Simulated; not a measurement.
# Cu4Ta4B8, a composed functional: a self-consistent calculation at fixed positions

Program: an electronic-structure code (development build), plane waves with its own PAW datasets. The cell is a known structure type with other elements put in, then strained and with its atoms displaced. It was generated, and needn't be a real material.

## Input

Lengths are in Å, energies in eV and positions fractional. Keys for the starting density, mixing and convergence are left out.

```yaml
crystal:
  lattice:
    - [5.346354, -0.055292, 0.065918]
    - [-0.049771, 4.837931, 0.029984]
    - [0.071308, 0.036034, 6.267243]
  atoms:
    - { symbol: Cu, position: [0.000765, 0.252044, 0.153245] }
    - { symbol: Cu, position: [0.478276, 0.7506, 0.664687] }
    - { symbol: Cu, position: [0.514791, 0.244221, 0.337712] }
    - { symbol: Cu, position: [0.979514, 0.746581, 0.836831] }
    - { symbol: Ta, position: [0.172422, 0.266686, 0.679609] }
    - { symbol: Ta, position: [0.314491, 0.74244, 0.179608] }
    - { symbol: Ta, position: [0.693226, 0.241632, 0.814284] }
    - { symbol: Ta, position: [0.805243, 0.755902, 0.311784] }
    - { symbol: B, position: [0.354951, 0.078567, 0.972229] }
    - { symbol: B, position: [0.146086, 0.921561, 0.471452] }
    - { symbol: B, position: [0.852558, 0.421745, 0.531657] }
    - { symbol: B, position: [0.627594, 0.58538, 0.03508] }
    - { symbol: B, position: [0.631133, 0.898935, 0.046535] }
    - { symbol: B, position: [0.847214, 0.091935, 0.530625] }
    - { symbol: B, position: [0.153675, 0.592684, 0.464801] }
    - { symbol: B, position: [0.350668, 0.428158, 0.968956] }
kpoints:
  mp_grid: { grid: [4, 4, 3], shift: [0.0, 0.5, 0.5] }
magnetization:
  spin_polarized: false
scf:
  occupations: { method: cold, width: 0.0253 }
  lower_state_search: "off"
hamiltonian:
  pseudopotentials: { kind: paw }
  xc: { exchange: { slater: 0.52, b88: 0.48 }, correlation: lyp }
basis:
  ecutwfc: 420
```

## Result

- Free energy: -66557.4525 eV per cell, -4159.8408 eV per atom (its zero depends on the PAW datasets)
- Energy extrapolated to zero smearing: -66557.4525 eV per cell
- Valence electrons: 152
- k-points at the start of the run: 24
- Spin: not polarised

Electrons near each atom are the smooth valence density's integral over a sphere (radii in Å: Cu 1.40, Ta 1.40, B 1.15). The spheres may overlap, only waves up to 11 Å⁻¹ are summed, and the values aren't ionic charges.

| Atom | Electrons |
|---|---|
| Cu 1 | 18.69 |
| Cu 2 | 18.69 |
| Cu 3 | 18.68 |
| Cu 4 | 18.67 |
| Ta 5 | 12.09 |
| Ta 6 | 12.39 |
| Ta 7 | 12.03 |
| Ta 8 | 12.05 |
| B 9 | 3.47 |
| B 10 | 3.48 |
| B 11 | 3.64 |
| B 12 | 3.79 |
| B 13 | 3.89 |
| B 14 | 3.62 |
| B 15 | 3.66 |
| B 16 | 3.58 |

Long-wave Fourier components of the smooth valence density, as its integral over the cell times exp(-iG·r), in electrons:

| h k l | d, Å | Re | Im |
|---|---|---|---|
| 0 0 1 | 6.266 | 1.09 | 0.28 |
| 1 0 0 | 5.344 | 0.20 | 1.82 |
| 0 1 0 | 4.837 | -0.70 | 0.54 |
| 1 0 1 | 4.115 | 20.1 | 2.98 |
| 1 0 -1 | 4.019 | 17.8 | -0.93 |
| 0 1 1 | 3.852 | -22.0 | -0.54 |
| 0 1 -1 | 3.806 | 21.1 | 1.45 |
| 1 -1 0 | 3.624 | -3.39 | 3.65 |
| 1 1 0 | 3.550 | 0.67 | -0.14 |
| 1 -1 1 | 3.147 | -3.72 | 0.89 |
| 0 0 2 | 3.133 | -33.1 | -1.91 |
| 1 -1 -1 | 3.128 | -1.70 | 1.13 |
| 1 1 1 | 3.122 | 3.70 | -1.68 |
| 1 1 -1 | 3.056 | 2.49 | -0.80 |

This state isn't known to be the ground state.
